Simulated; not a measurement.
# Pr2O2Br2, PBE: a self-consistent calculation at fixed positions

Program: an electronic-structure code (development build), plane waves with its own PAW datasets. The cell is a known structure type with other elements put in, then strained and with its atoms displaced. It was generated, and needn't be a real material.

## Input

Lengths are in Å, energies in eV and positions fractional. Keys for the starting density, mixing and convergence are left out.

```yaml
crystal:
  lattice:
    - [4.164878, -0.064614, 0.002361]
    - [-0.064614, 4.113248, -0.026451]
    - [0.003969, -0.044466, 7.109901]
  atoms:
    - { symbol: Pr, position: [0.963263, 0.558953, 0.164474], spin: 2, spin_axis: [1.0, 0.0, 0.0] }
    - { symbol: Pr, position: [0.468077, 0.020408, 0.813175], spin: 2, spin_axis: [-0.5, 0.86602, 0.0] }
    - { symbol: O, position: [0.973377, 0.984694, 0.997842] }
    - { symbol: O, position: [0.412321, 0.559241, 0.993013] }
    - { symbol: Br, position: [0.991803, 0.571714, 0.61263] }
    - { symbol: Br, position: [0.491054, 0.957566, 0.35739] }
kpoints:
  mp_grid: { grid: [4, 5, 3], shift: [0.0, 0.5, 0.0] }
magnetization:
  noncollinear: true
  spin_orbit: false
scf:
  occupations: { method: cold, width: 0.0423 }
hamiltonian:
  pseudopotentials: { kind: paw }
  xc: pbe
basis:
  ecutwfc: 420
```

## Result

- Free energy: -20581.4117 eV per cell, -3430.2353 eV per atom (its zero depends on the PAW datasets)
- Energy extrapolated to zero smearing: -20581.4131 eV per cell
- Valence electrons: 52
- k-points at the start of the run: 31
- Spin: spinor wavefunctions
- Total spin moment of the cell: about (1.8, 3.6, 0.0) μB

Electrons near each atom are the smooth valence density's integral over a sphere (radii in Å: Pr 1.40, O 0.95, Br 1.40). The spheres may overlap, only waves up to 11 Å⁻¹ are summed, and the values aren't ionic charges. The spin moments are the program's own, under a smooth weight round each atom that overlaps its neighbours', so an atom can show some of a neighbour's spin and they needn't add up to the total.

| Atom | Electrons | Spin moment (x, y, z), μB |
|---|---|---|
| Pr 1 | 10.56 | 0.80, 1.60, 0.00 |
| Pr 2 | 10.40 | 0.86, 1.72, 0.00 |
| O 3 | 5.69 | 0.01, 0.01, 0.00 |
| O 4 | 5.67 | 0.00, 0.00, 0.00 |
| Br 5 | 6.16 | 0.00, -0.01, 0.00 |
| Br 6 | 6.18 | 0.00, -0.01, 0.00 |

Long-wave Fourier components of the smooth valence density, as its integral over the cell times exp(-iG·r), in electrons:

| h k l | d, Å | Re | Im |
|---|---|---|---|
| 0 0 1 | 7.109 | 13.0 | 0.21 |
| 1 0 0 | 4.163 | 0.66 | -1.68 |
| 0 1 0 | 4.112 | 1.09 | 7.43 |
| 1 0 1 | 3.594 | 3.51 | -8.39 |
| 1 0 -1 | 3.591 | -1.49 | 5.31 |
| 0 1 -1 | 3.579 | -2.65 | -5.36 |
| 0 0 2 | 3.555 | 1.59 | -0.62 |
| 0 1 1 | 3.540 | 2.56 | 8.06 |
| 1 -1 0 | 2.972 | -7.92 | -1.80 |
| 1 1 0 | 2.881 | -6.99 | 2.50 |
| 1 -1 1 | 2.752 | 6.11 | 2.05 |
| 1 -1 -1 | 2.733 | 5.97 | 2.42 |
| 0 1 -2 | 2.706 | -3.98 | -9.87 |
| 1 0 2 | 2.704 | 4.60 | -13.6 |

This state isn't known to be the ground state. An open f shell has many self-consistent states, and a run often ends in a higher one.
